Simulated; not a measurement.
# Ce6MoPb2, PBE: a self-consistent calculation at fixed positions

Program: an electronic-structure code (development build), plane waves with its own PAW datasets. The cell is a known structure type with other elements put in, then strained and with its atoms displaced. It was generated, and needn't be a real material.

## Input

Lengths are in Å, energies in eV and positions fractional. Keys for the starting density, mixing and convergence are left out.

```yaml
crystal:
  lattice:
    - [4.309748, 7.502773, 0.034561]
    - [-4.341066, 7.520854, -0.000346]
    - [0.018753, 0.010613, 4.682666]
  atoms:
    - { symbol: Ce, position: [0.245534, 0.749037, 0.928245] }
    - { symbol: Ce, position: [0.769337, 0.008638, 0.995348] }
    - { symbol: Ce, position: [0.993252, 0.238024, 0.017885] }
    - { symbol: Mo, position: [0.010021, 0.99814, 0.467304] }
    - { symbol: Ce, position: [0.615463, 0.442346, 0.479321] }
    - { symbol: Ce, position: [0.394341, 0.963342, 0.550744] }
    - { symbol: Ce, position: [0.000469, 0.613904, 0.524679] }
    - { symbol: Pb, position: [0.316518, 0.299267, 0.047347] }
    - { symbol: Pb, position: [0.669711, 0.634835, 0.089687] }
kpoints:
  mp_grid: { grid: [3, 3, 4], shift: [0.5, 0.0, 0.0] }
magnetization:
  spin_polarized: false
scf:
  occupations: { method: fermi_dirac, width: 0.0245 }
  lower_state_search: "off"
hamiltonian:
  pseudopotentials: { kind: paw }
  xc: pbe
basis:
  ecutwfc: 420
```

## Result

- Free energy: -68220.6282 eV per cell, -7580.0698 eV per atom (its zero depends on the PAW datasets)
- Energy extrapolated to zero smearing: -68220.5853 eV per cell
- Valence electrons: 114
- k-points at the start of the run: 19
- Spin: not polarised

Electrons near each atom are the smooth valence density's integral over a sphere (radii in Å: Ce 1.40, Mo 1.40, Pb 1.40). The spheres may overlap, only waves up to 11 Å⁻¹ are summed, and the values aren't ionic charges.

| Atom | Electrons |
|---|---|
| Ce 1 | 9.39 |
| Ce 2 | 9.33 |
| Ce 3 | 9.41 |
| Mo 4 | 12.54 |
| Ce 5 | 9.39 |
| Ce 6 | 9.29 |
| Ce 7 | 9.25 |
| Pb 8 | 12.11 |
| Pb 9 | 12.31 |

Long-wave Fourier components of the smooth valence density, as its integral over the cell times exp(-iG·r), in electrons:

| h k l | d, Å | Re | Im |
|---|---|---|---|
| 1 1 0 | 7.512 | 7.76 | -8.73 |
| 0 1 0 | 7.510 | 4.16 | 2.44 |
| 1 0 0 | 7.483 | 7.77 | -0.51 |
| 0 0 1 | 4.683 | 8.30 | -5.68 |
| 1 2 0 | 4.342 | 13.5 | 7.82 |
| 2 1 0 | 4.326 | 15.6 | 10.9 |
| 1 -1 0 | 4.325 | 15.2 | -4.02 |
| 1 0 1 | 3.986 | 0.21 | 0.77 |
| 0 1 -1 | 3.982 | -1.71 | -11.7 |
| 1 1 1 | 3.982 | -12.0 | 3.90 |
| 1 1 -1 | 3.966 | -5.06 | 0.36 |
| 0 1 1 | 3.965 | -9.65 | -2.69 |
| 1 0 -1 | 3.953 | -12.7 | -1.25 |
| 2 2 0 | 3.756 | 1.65 | -7.49 |

This state isn't known to be the ground state.
